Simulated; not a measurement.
# Lu7Te2Pd2, a composed functional: a self-consistent calculation at fixed positions

Program: an electronic-structure code (development build), plane waves with its own PAW datasets. The cell is a slab in vacuum. It was generated, and needn't be a real material.

## Input

Lengths are in Å, energies in eV and positions fractional. Keys for the starting density, mixing and convergence are left out.

```yaml
crystal:
  lattice:
    - [9.036493, 0.0, 0.0]
    - [-0.815269, 3.747382, 0.0]
    - [0.0, 0.0, 23.94446555]
  atoms:
    - { symbol: Lu, position: [0.070079, 0.832537, 0.38814731] }
    - { symbol: Te, position: [0.673241, 0.150899, 0.64501191] }
    - { symbol: Lu, position: [0.151886, 0.493744, 0.51784089] }
    - { symbol: Lu, position: [0.771919, 0.295395, 0.4425769] }
    - { symbol: Pd, position: [0.740674, 0.648432, 0.35498809] }
    - { symbol: Pd, position: [0.381614, 0.163507, 0.49249639] }
    - { symbol: Lu, position: [0.441203, 0.570633, 0.40882254] }
    - { symbol: Lu, position: [0.328334, 0.073576, 0.62437236] }
    - { symbol: Lu, position: [0.616632, 0.636914, 0.54596226] }
    - { symbol: Lu, position: [0.987133, 0.975253, 0.64137768] }
    - { symbol: Te, position: [0.883159, 0.772804, 0.5140303] }
kpoints:
  mp_grid: { grid: [2, 5, 1], shift: [0.0, 0.0, 0.0] }
magnetization:
  spin_polarized: false
scf:
  occupations: { method: fermi_dirac, width: 0.0111 }
  lower_state_search: "off"
hamiltonian:
  pseudopotentials: { kind: paw }
  xc: { exchange: { rpw86: 0.15, rpbe: 0.85 }, correlation: lyp }
efield:
  axis: 3
  dipole_correction: true
basis:
  ecutwfc: 420
```

## Result

- Free energy: -131145.4823 eV per cell, -11922.3166 eV per atom (its zero depends on the PAW datasets)
- Energy extrapolated to zero smearing: -131145.4800 eV per cell
- Valence electrons: 243
- k-points at the start of the run: 6
- Spin: not polarised

Electrons near each atom are the smooth valence density's integral over a sphere (radii in Å: Lu 1.40, Te 1.40, Pd 1.40). The spheres may overlap, only waves up to 11 Å⁻¹ are summed, and the values aren't ionic charges.

| Atom | Electrons |
|---|---|
| Lu 1 | 22.70 |
| Te 2 | 14.23 |
| Lu 3 | 22.89 |
| Lu 4 | 23.15 |
| Pd 5 | 17.24 |
| Pd 6 | 17.43 |
| Lu 7 | 22.86 |
| Lu 8 | 22.77 |
| Lu 9 | 23.09 |
| Lu 10 | 22.74 |
| Te 11 | 14.63 |

Long-wave Fourier components of the smooth valence density, as its integral over the cell times exp(-iG·r), in electrons:

| h k l | d, Å | Re | Im |
|---|---|---|---|
| 0 0 1 | 23.945 | -199 | 7.27 |
| 0 0 2 | 11.972 | 95.8 | -3.61 |
| 1 0 0 | 8.830 | 1.54 | 11.2 |
| 1 0 1 | 8.285 | 11.6 | -5.51 |
| 1 0 -1 | 8.285 | -7.69 | -7.12 |
| 0 0 3 | 7.981 | 2.17 | -10.3 |
| 1 0 2 | 7.106 | -22.0 | -2.61 |
| 1 0 -2 | 7.106 | 4.23 | -3.37 |
| 0 0 4 | 5.986 | -43.8 | 21.8 |
| 1 0 3 | 5.921 | 20.8 | 3.89 |
| 1 0 -3 | 5.921 | 2.96 | 9.90 |
| 1 0 4 | 4.955 | -6.61 | 2.27 |
| 1 0 -4 | 4.955 | -4.63 | -6.11 |
| 0 0 5 | 4.789 | 23.4 | -17.3 |

This state isn't known to be the ground state.
